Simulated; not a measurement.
# Ga2MnCo, a composed functional: a self-consistent calculation at fixed positions

Program: an electronic-structure code (development build), plane waves with its own PAW datasets. The cell is strained, with displaced atoms. It was generated, and needn't be a real material.

## Input

Lengths are in Å, energies in eV and positions fractional. Keys for the starting density, mixing and convergence are left out.

```yaml
crystal:
  lattice:
    - [-0.064373, 3.021411, 3.02715]
    - [2.866792, 0.061005, 2.901772]
    - [2.936839, 2.96608, -0.009042]
  atoms:
    - { symbol: Ga, position: [0.290964, 0.252715, 0.260223] }
    - { symbol: Ga, position: [0.751956, 0.724948, 0.768557] }
    - { symbol: Mn, position: [0.499728, 0.530875, 0.47431] }
    - { symbol: Co, position: [0.987023, 0.976498, 0.000593] }
kpoints:
  mp_grid: { grid: [5, 5, 5], shift: [0.5, 0.0, 0.0] }
magnetization:
  spin_polarized: false
scf:
  occupations: { method: fermi_dirac, width: 0.1449 }
  lower_state_search: "off"
hamiltonian:
  pseudopotentials: { kind: paw }
  xc: { exchange: rpw86, correlation: pbe }
basis:
  ecutwfc: 420
```

## Result

- Free energy: -16701.8845 eV per cell, -4175.4711 eV per atom (its zero depends on the PAW datasets)
- Energy extrapolated to zero smearing: -16701.6964 eV per cell
- Valence electrons: 58
- k-points at the start of the run: 63
- Spin: not polarised

Electrons near each atom are the smooth valence density's integral over a sphere (radii in Å: Ga 1.40, Mn 1.40, Co 1.39). The spheres may overlap, only waves up to 11 Å⁻¹ are summed, and the values aren't ionic charges.

| Atom | Electrons |
|---|---|
| Ga 1 | 12.46 |
| Ga 2 | 12.44 |
| Mn 3 | 14.77 |
| Co 4 | 16.87 |

Long-wave Fourier components of the smooth valence density, as its integral over the cell times exp(-iG·r), in electrons:

| h k l | d, Å | Re | Im |
|---|---|---|---|
| 1 0 0 | 3.506 | -0.26 | 1.41 |
| 0 0 1 | 3.421 | 2.84 | -1.94 |
| 1 1 1 | 3.405 | 5.34 | 2.82 |
| 0 1 0 | 3.314 | 0.59 | 4.01 |
| 1 1 0 | 2.965 | 4.79 | 2.01 |
| 1 0 1 | 2.962 | 5.24 | 6.74 |
| 0 1 1 | 2.932 | 4.74 | 1.83 |
| 2 1 1 | 2.138 | 30.9 | -1.15 |
| 1 0 -1 | 2.134 | 32.3 | -1.05 |
| 1 1 2 | 2.087 | 31.1 | -0.24 |
| 1 -1 0 | 2.080 | 31.5 | -2.04 |
| 0 1 -1 | 2.055 | 30.7 | 1.05 |
| 1 2 1 | 2.039 | 29.9 | 0.70 |
| 2 1 0 | 1.828 | 5.83 | 3.17 |

This state isn't known to be the ground state.
